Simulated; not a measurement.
# Bi4Ni4O12, PBE +U: a self-consistent calculation at fixed positions

Program: an electronic-structure code (development build), plane waves with its own PAW datasets. The cell is a known structure type with other elements put in, at an estimated volume. It was generated, and needn't be a real material.

## Input

Lengths are in Å, energies in eV and positions fractional. Keys for the starting density, mixing and convergence are left out.

```yaml
crystal:
  lattice:
    - [5.59662321, 0.0, 0.0]
    - [-5.59662421, 9.69364191, 0.0]
    - [0.0, -3.23121129, 4.64466466]
  atoms:
    - { symbol: Bi, position: [0.0, 0.0, 0.0] }
    - { symbol: Bi, position: [0.0, 0.5, 0.0] }
    - { symbol: Bi, position: [0.5, 0.0, 0.5] }
    - { symbol: Bi, position: [0.5, 0.5, 0.5] }
    - { symbol: Ni, position: [0.22155, 0.22155, 0.66465] }
    - { symbol: Ni, position: [0.22155, 0.72155, 0.66465] }
    - { symbol: Ni, position: [0.72155, 0.22155, 0.16465] }
    - { symbol: Ni, position: [0.72155, 0.72155, 0.16465] }
    - { symbol: O, position: [0.40199, 0.46214, 0.86017] }
    - { symbol: O, position: [0.40199, 0.96214, 0.86017] }
    - { symbol: O, position: [0.93589, 0.16894, 0.86017] }
    - { symbol: O, position: [0.93589, 0.66894, 0.86017] }
    - { symbol: O, position: [0.52229, 0.22909, 0.86017] }
    - { symbol: O, position: [0.52229, 0.72909, 0.86017] }
    - { symbol: O, position: [0.43589, 0.22909, 0.36017] }
    - { symbol: O, position: [0.43589, 0.72909, 0.36017] }
    - { symbol: O, position: [0.02229, 0.46214, 0.36017] }
    - { symbol: O, position: [0.02229, 0.96214, 0.36017] }
    - { symbol: O, position: [0.90199, 0.16894, 0.36017] }
    - { symbol: O, position: [0.90199, 0.66894, 0.36017] }
kpoints:
  mp_grid: { grid: [4, 3, 4], shift: [0.5, 0.0, 0.0] }
magnetization:
  spin_polarized: true
scf:
  occupations: { method: fermi_dirac, width: 0.0116 }
hamiltonian:
  pseudopotentials: { kind: paw }
  xc: pbe
  hubbard:
    projectors: all-electron-ortho-atomic
    sites:
      - { species: Ni, l: d, u_eff: 6.16 }
      - { species: O, l: p, u_eff: 2.84 }
basis:
  ecutwfc: 420
```

## Result

- Free energy: -79720.5881 eV per cell, -3986.0294 eV per atom (its zero depends on the PAW datasets)
- Energy extrapolated to zero smearing: -79720.5869 eV per cell
- Valence electrons: 204
- k-points at the start of the run: 24
- Spin: collinear

Electrons near each atom are the smooth valence density's integral over a sphere (radii in Å: Bi 1.40, Ni 1.38, O 0.95). The spheres may overlap, only waves up to 11 Å⁻¹ are summed, and the values aren't ionic charges. The spin moments are the program's own, from other spheres that don't overlap.

| Atom | Electrons | Spin moment, μB |
|---|---|---|
| Bi 1 | 12.56 | 0.00 |
| Bi 2 | 12.56 | 0.00 |
| Bi 3 | 12.56 | 0.00 |
| Bi 4 | 12.56 | 0.00 |
| Ni 5 | 17.78 | 1.49 |
| Ni 6 | 17.78 | 1.49 |
| Ni 7 | 17.78 | 1.49 |
| Ni 8 | 17.78 | 1.49 |
| O 9 | 5.64 | -0.18 |
| O 10 | 5.64 | -0.18 |
| O 11 | 5.65 | -0.18 |
| O 12 | 5.65 | -0.18 |
| O 13 | 5.65 | -0.18 |
| O 14 | 5.65 | -0.18 |
| O 15 | 5.65 | -0.18 |
| O 16 | 5.65 | -0.18 |
| O 17 | 5.64 | -0.18 |
| O 18 | 5.64 | -0.18 |
| O 19 | 5.64 | -0.18 |
| O 20 | 5.64 | -0.18 |

Long-wave Fourier components of the smooth valence density, as the integral over the cell of the density times exp(-iG·r), in electrons:

| h k l | d, Å | Re | Im |
|---|---|---|---|
| 0 2 0 | 3.979 | -28.6 | -34.2 |
| 1 0 -1 | 3.979 | -28.6 | 34.2 |
| 1 -2 1 | 3.979 | -28.6 | -34.2 |
| 1 0 1 | 2.829 | 59.5 | 21.9 |
| 1 -2 -1 | 2.829 | 59.5 | -21.9 |
| 0 2 -2 | 2.829 | 59.5 | -21.9 |
| 1 2 -1 | 2.798 | 61.7 | 0.00 |
| 1 -4 1 | 2.798 | 61.7 | 0.00 |
| 2 -2 0 | 2.798 | 61.7 | 0.00 |
| 1 2 0 | 2.397 | 16.4 | -13.5 |
| 1 -4 0 | 2.397 | -16.4 | -13.5 |
| 1 2 -2 | 2.397 | -16.4 | -13.5 |
| 1 -4 2 | 2.397 | 16.4 | -13.5 |
| 2 -2 1 | 2.397 | -16.4 | 13.5 |

This state isn't known to be the ground state.
